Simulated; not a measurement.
# C2SmN2S2, r2SCAN: a self-consistent calculation at fixed positions

Program: an electronic-structure code (development build), plane waves with its own PAW datasets. The cell is a known structure type with other elements put in, at an estimated volume. It was generated, and needn't be a real material.

## Input

Lengths are in Å, energies in eV and positions fractional. Keys for the starting density, mixing and convergence are left out.

```yaml
crystal:
  lattice:
    - [0.0, 4.06551316, 0.0]
    - [5.47064073, -2.03275708, 0.0]
    - [0.59561507, 0.0, -6.44497569]
  atoms:
    - { symbol: C, position: [0.2597, 0.5194, 0.7739] }
    - { symbol: C, position: [0.7403, 0.4806, 0.2261] }
    - { symbol: Sm, position: [0.0, 0.0, 0.0] }
    - { symbol: "N", position: [0.358, 0.716, 0.8362] }
    - { symbol: "N", position: [0.642, 0.284, 0.1638] }
    - { symbol: S, position: [0.1269, 0.2538, 0.6778] }
    - { symbol: S, position: [0.8731, 0.7462, 0.3222] }
kpoints:
  mp_grid: { grid: [5, 4, 3], shift: [0.5, 0.5, 0.5] }
magnetization:
  spin_polarized: false
scf:
  occupations: { method: fermi_dirac }
  lower_state_search: standard
hamiltonian:
  pseudopotentials: { kind: paw }
  xc: r2scan
basis:
  ecutwfc: 500
```

## Result

- Free energy: -11338.6148 eV per cell, -1619.8021 eV per atom (its zero depends on the PAW datasets)
- Energy extrapolated to zero smearing: -11338.5779 eV per cell
- Valence electrons: 46
- k-points at the start of the run: 30
- Spin: not polarised

Electrons near each atom are the smooth valence density's integral over a sphere (radii in Å: C 1.06, Sm 1.40, N 1.02, S 1.32). The spheres may overlap, only waves up to 11 Å⁻¹ are summed, and the values aren't ionic charges.

| Atom | Electrons |
|---|---|
| C 1 | 4.81 |
| C 2 | 4.81 |
| Sm 3 | 13.93 |
| N 4 | 5.31 |
| N 5 | 5.31 |
| S 6 | 5.84 |
| S 7 | 5.84 |

Long-wave Fourier components of the smooth valence density, as its integral over the cell times exp(-iG·r), in electrons:

| h k l | d, Å | Re | Im |
|---|---|---|---|
| 0 0 1 | 6.445 | 14.9 | 0.00 |
| 0 1 0 | 5.447 | 4.11 | 0.00 |
| 0 1 1 | 4.363 | 9.49 | 0.00 |
| 0 1 -1 | 3.984 | 9.88 | 0.00 |
| 1 0 0 | 3.809 | 10.2 | 0.00 |
| 1 -1 0 | 3.809 | 10.2 | 0.00 |
| 1 0 1 | 3.326 | 19.1 | 0.00 |
| 1 -1 -1 | 3.326 | 19.1 | 0.00 |
| 1 0 -1 | 3.234 | -7.96 | 0.00 |
| 1 -1 1 | 3.234 | -7.96 | 0.00 |
| 0 0 2 | 3.223 | -2.23 | 0.00 |
| 0 1 2 | 2.893 | 3.45 | 0.00 |
| 0 2 0 | 2.724 | 1.49 | 0.00 |
| 1 1 0 | 2.708 | 11.0 | 0.00 |

This state isn't known to be the ground state.
